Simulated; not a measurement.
# ZnO2HC, B3LYP: a self-consistent calculation at fixed positions

Program: an electronic-structure code (development build), plane waves with its own PAW datasets. The system is an isolated atom, molecule or cluster in a periodic box.

## Input

Lengths are in Å, energies in eV and positions fractional. Keys for the starting density, mixing and convergence are left out.

```yaml
crystal:
  lattice:
    - [9.167069, 0.0, 0.0]
    - [0.0, 10.930931, 0.0]
    - [0.0, 0.0, 11.303439]
  atoms:
    - { symbol: Zn, position: [0.540046415, 0.512452889, 0.533627981], spin: 0.25 }
    - { symbol: O, position: [0.503276684, 0.626143748, 0.652700769], spin: 0.25 }
    - { symbol: H, position: [0.414016183, 0.666381396, 0.656296467], spin: 0.0 }
    - { symbol: C, position: [0.570466361, 0.400017913, 0.414713442], spin: 0.25 }
    - { symbol: O, position: [0.585983817, 0.333618604, 0.343703533], spin: 0.25 }
kpoints:
  mp_grid: { grid: [1, 1, 1], shift: [0, 0, 0] }
magnetization:
  spin_polarized: true
scf:
  occupations: { method: fermi_dirac }
hamiltonian:
  pseudopotentials: { kind: paw }
  xc: b3lyp
basis:
  ecutwfc: 420
```

## Result

- Free energy: -4730.1418 eV per cell, -946.0284 eV per atom (its zero depends on the PAW datasets)
- Energy extrapolated to zero smearing: -4730.1417 eV per cell
- Valence electrons: 29
- k-points at the start of the run: 1
- Spin: collinear
- Total spin moment of the cell: about 1.0 μB

Electrons near each atom are the smooth valence density's integral over a sphere (radii in Å: Zn 1.40, O 0.95, H 0.66, C 1.06). The spheres may overlap, only waves up to 11 Å⁻¹ are summed, and the values aren't ionic charges. The spin moments are the program's own, from other spheres that don't overlap.

| Atom | Electrons | Spin moment, μB |
|---|---|---|
| Zn 1 | 11.57 | 0.02 |
| O 2 | 5.83 | 0.00 |
| H 3 | 1.15 | 0.00 |
| C 4 | 5.21 | 0.07 |
| O 5 | 6.11 | 0.11 |

Long-wave Fourier components of the smooth valence density, as its integral over the cell times exp(-iG·r), in electrons:

| h k l | d, Å | Re | Im |
|---|---|---|---|
| 0 0 1 | 11.303 | -21.6 | 1.26 |
| 0 1 0 | 10.931 | -22.1 | -1.37 |
| 1 0 0 | 9.167 | -26.0 | 7.15 |
| 0 1 1 | 7.858 | 7.92 | -1.27 |
| 0 1 -1 | 7.858 | 27.1 | 3.15 |
| 1 0 1 | 7.120 | 22.3 | -7.40 |
| 1 0 -1 | 7.120 | 16.7 | -3.51 |
| 1 1 0 | 7.024 | 23.5 | -4.82 |
| 1 -1 0 | 7.024 | 16.6 | -5.69 |
| 1 1 1 | 5.966 | -10.8 | 4.05 |
| 1 1 -1 | 5.966 | -25.1 | 3.85 |
| 1 -1 1 | 5.966 | -23.6 | 9.57 |
| 1 -1 -1 | 5.966 | -4.13 | -0.27 |
| 0 0 2 | 5.652 | 6.73 | -2.30 |

This state isn't known to be the ground state.
